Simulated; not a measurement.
# O8W2V2, a composed functional: a self-consistent calculation at fixed positions

Program: an electronic-structure code (development build), plane waves with its own PAW datasets. The cell is a known structure type with other elements put in, at an estimated volume. It was generated, and needn't be a real material.

## Input

Lengths are in Å, energies in eV and positions fractional. Keys for the starting density, mixing and convergence are left out.

```yaml
crystal:
  lattice:
    - [4.89877673, 0.0, 0.0]
    - [0.0, 5.839778, 0.0]
    - [-0.10435701, 0.0, 5.06658418]
  atoms:
    - { symbol: O, position: [0.2524, 0.3707, 0.3918] }
    - { symbol: O, position: [0.7476, 0.3707, 0.1082] }
    - { symbol: O, position: [0.7476, 0.6293, 0.6082] }
    - { symbol: O, position: [0.2524, 0.6293, 0.8918] }
    - { symbol: O, position: [0.2132, 0.1026, 0.9394] }
    - { symbol: O, position: [0.7868, 0.1026, 0.5606] }
    - { symbol: O, position: [0.7868, 0.8974, 0.0606] }
    - { symbol: O, position: [0.2132, 0.8974, 0.4394] }
    - { symbol: W, position: [0.0, 0.1853, 0.25] }
    - { symbol: W, position: [0.0, 0.8147, 0.75] }
    - { symbol: V, position: [0.5, 0.6866, 0.25] }
    - { symbol: V, position: [0.5, 0.3134, 0.75] }
kpoints:
  mp_grid: { grid: [4, 3, 4], shift: [0.0, 0.0, 0.0] }
magnetization:
  spin_polarized: false
scf:
  occupations: { method: fermi_dirac, width: 0.0104 }
  lower_state_search: "off"
hamiltonian:
  pseudopotentials: { kind: paw }
  xc: { exchange: r2scan, correlation: pbesol }
basis:
  ecutwfc: 500
```

## Result

- Free energy: -31223.7968 eV per cell, -2601.9831 eV per atom (its zero depends on the PAW datasets)
- Energy extrapolated to zero smearing: -31223.7946 eV per cell
- Valence electrons: 102
- k-points at the start of the run: 20
- Spin: not polarised

Electrons near each atom are the smooth valence density's integral over a sphere (radii in Å: O 0.95, W 1.40, V 1.40). The spheres may overlap, only waves up to 11 Å⁻¹ are summed, and the values aren't ionic charges.

| Atom | Electrons |
|---|---|
| O 1 | 5.82 |
| O 2 | 5.82 |
| O 3 | 5.82 |
| O 4 | 5.82 |
| O 5 | 5.78 |
| O 6 | 5.78 |
| O 7 | 5.78 |
| O 8 | 5.78 |
| W 9 | 13.41 |
| W 10 | 13.41 |
| V 11 | 11.85 |
| V 12 | 11.85 |

Long-wave Fourier components of the smooth valence density, as its integral over the cell times exp(-iG·r), in electrons:

| h k l | d, Å | Re | Im |
|---|---|---|---|
| 0 1 0 | 5.840 | 2.83 | 0.00 |
| 1 0 0 | 4.898 | 4.31 | 0.00 |
| 0 1 1 | 3.827 | -3.51 | 0.00 |
| 0 1 -1 | 3.827 | 3.51 | 0.00 |
| 1 1 0 | 3.753 | 18.0 | 0.00 |
| 1 -1 0 | 3.753 | 18.0 | 0.00 |
| 1 1 -1 | 3.039 | 27.8 | 0.00 |
| 1 -1 -1 | 3.039 | -27.8 | 0.00 |
| 1 1 1 | 2.993 | -26.7 | 0.00 |
| 1 -1 1 | 2.993 | 26.7 | 0.00 |
| 0 2 0 | 2.920 | -17.0 | 0.00 |
| 0 0 2 | 2.533 | -11.2 | 0.00 |
| 0 2 1 | 2.530 | -3.21 | 0.00 |
| 0 2 -1 | 2.530 | 3.21 | 0.00 |

This state isn't known to be the ground state.
